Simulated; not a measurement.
# S4Cs2, PBE with spin-orbit coupling: a self-consistent calculation at fixed positions

Program: an electronic-structure code (development build), plane waves with its own PAW datasets. The cell is a known structure type with other elements put in, at an estimated volume. It was generated, and needn't be a real material.

## Input

Lengths are in Å, energies in eV and positions fractional. Keys for the starting density, mixing and convergence are left out.

```yaml
crystal:
  lattice:
    - [-3.278086, 3.278086, 4.096128]
    - [3.278086, -3.278086, 4.096128]
    - [3.278086, 3.278086, -4.096128]
  atoms:
    - { symbol: S, position: [0.622, 0.122, 0.744] }
    - { symbol: S, position: [0.122, 0.378, 0.5] }
    - { symbol: S, position: [0.378, 0.878, 0.256] }
    - { symbol: S, position: [0.878, 0.622, 0.5] }
    - { symbol: Cs, position: [0.25, 0.25, 0.0] }
    - { symbol: Cs, position: [0.75, 0.75, 0.0] }
kpoints:
  mp_grid: { grid: [4, 4, 4], shift: [0.5, 0.5, 0.5] }
magnetization:
  noncollinear: true
  spin_orbit: true
scf:
  occupations: { method: fermi_dirac }
hamiltonian:
  pseudopotentials: { kind: paw_fr }
  xc: pbe
basis:
  ecutwfc: 420
```

## Result

- Free energy: -14960.0384 eV per cell, -2493.3397 eV per atom (its zero depends on the PAW datasets)
- Energy extrapolated to zero smearing: -14959.8948 eV per cell
- Valence electrons: 42
- k-points at the start of the run: 64 (the crystal's symmetry wasn't imposed)
- Spin: spinor wavefunctions, with every site's spin moment under 0.01 μB

Electrons near each atom are the smooth valence density's integral over a sphere (radii in Å: S 1.32, Cs 1.40). The spheres may overlap, only waves up to 11 Å⁻¹ are summed, and the values aren't ionic charges.

| Atom | Electrons |
|---|---|
| S 1 | 5.12 |
| S 2 | 5.12 |
| S 3 | 5.12 |
| S 4 | 5.12 |
| Cs 5 | 6.73 |
| Cs 6 | 6.73 |

Long-wave Fourier components of the smooth valence density, as its integral over the cell times exp(-iG·r), in electrons:

| h k l | d, Å | Re | Im |
|---|---|---|---|
| 0 0 1 | 4.636 | 2.16 | 0.00 |
| 1 -1 0 | 4.636 | 2.16 | 0.00 |
| 1 1 -1 | 4.096 | 5.58 | 0.00 |
| 1 -1 -1 | 3.278 | 7.54 | 0.00 |
| 1 -1 1 | 3.278 | 7.54 | 0.00 |
| 0 2 -1 | 3.070 | -11.7 | 0.00 |
| 1 1 -2 | 3.070 | -11.7 | 0.00 |
| 2 0 -1 | 3.070 | -11.7 | 0.00 |
| 1 1 0 | 3.070 | -11.7 | 0.00 |
| 2 -1 -1 | 2.760 | -6.20 | 0.00 |
| 0 1 1 | 2.760 | 6.20 | 0.00 |
| 0 1 -2 | 2.760 | -6.20 | 0.00 |
| 1 0 1 | 2.760 | -6.20 | 0.00 |
| 1 0 -2 | 2.760 | 6.20 | 0.00 |

A later search on this cell and these settings reached a state 3.4 meV per atom lower, so the state above isn't the ground state.
